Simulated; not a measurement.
# Cu2Al2S4, r2SCAN with spin-orbit coupling: a self-consistent calculation at fixed positions

Program: an electronic-structure code (development build), plane waves with its own PAW datasets. The cell is strained, with displaced atoms. It was generated, and needn't be a real material.

## Input

Lengths are in Å, energies in eV and positions fractional. Keys for the starting density, mixing and convergence are left out.

```yaml
crystal:
  lattice:
    - [0.026956, 5.473068, 0.134433]
    - [5.385586, 0.026956, -0.030684]
    - [2.736313, 2.618392, -4.99632]
  atoms:
    - { symbol: Cu, position: [0.006795, 0.005842, 0.977946], spin: 1, spin_axis: [0.43645, 0.41764, -0.79693] }
    - { symbol: Cu, position: [0.759547, 0.250403, 0.491313], spin: 1, spin_axis: [0.43645, 0.41764, -0.79693] }
    - { symbol: Al, position: [0.489284, 0.509807, 0.003335] }
    - { symbol: Al, position: [0.255198, 0.743126, 0.509601] }
    - { symbol: S, position: [0.390168, 0.399701, 0.731674] }
    - { symbol: S, position: [0.582565, 0.129278, 0.22853] }
    - { symbol: S, position: [0.859486, 0.860668, 0.762639] }
    - { symbol: S, position: [0.125126, 0.628557, 0.255346] }
kpoints:
  mp_grid: { grid: [4, 4, 4], shift: [0.5, 0.5, 0.0] }
magnetization:
  noncollinear: true
  spin_orbit: true
scf:
  occupations: { method: fermi_dirac, width: 0.1061 }
hamiltonian:
  pseudopotentials: { kind: paw_fr }
  xc: r2scan
basis:
  ecutwfc: 500
```

## Result

- Free energy: -17968.7983 eV per cell, -2246.0998 eV per atom (its zero depends on the PAW datasets)
- Energy extrapolated to zero smearing: -17968.7983 eV per cell
- Valence electrons: 68
- k-points at the start of the run: 64
- Spin: spinor wavefunctions, with every site's spin moment under 0.01 μB

Electrons near each atom are the smooth valence density's integral over a sphere (radii in Å: Cu 1.40, Al 1.40, S 1.32). The spheres may overlap, only waves up to 11 Å⁻¹ are summed, and the values aren't ionic charges.

| Atom | Electrons |
|---|---|
| Cu 1 | 18.65 |
| Cu 2 | 18.62 |
| Al 3 | 2.63 |
| Al 4 | 2.57 |
| S 5 | 5.62 |
| S 6 | 5.62 |
| S 7 | 5.59 |
| S 8 | 5.56 |

Long-wave Fourier components of the smooth valence density, as the integral over the cell of the density times exp(-iG·r), in electrons:

| h k l | d, Å | Re | Im |
|---|---|---|---|
| 0 0 1 | 5.043 | 0.16 | 1.46 |
| 1 0 0 | 4.912 | 15.1 | 14.3 |
| 0 1 1 | 4.774 | 14.8 | 16.6 |
| 0 1 0 | 4.727 | 14.6 | -15.2 |
| 1 0 1 | 4.708 | 13.8 | -12.8 |
| 1 1 1 | 3.857 | -0.23 | 2.36 |
| 1 -1 0 | 3.817 | 0.18 | 0.13 |
| 1 -1 -1 | 3.110 | 31.2 | -15.1 |
| 1 1 0 | 3.104 | 30.1 | 9.02 |
| 1 1 2 | 3.024 | 31.0 | -6.96 |
| 1 -1 1 | 2.981 | 28.4 | 12.1 |
| 1 0 -1 | 2.931 | 13.1 | -16.1 |
| 0 1 2 | 2.867 | 14.3 | -10.8 |
| 0 1 -1 | 2.837 | 15.6 | 11.9 |

This state isn't known to be the ground state.
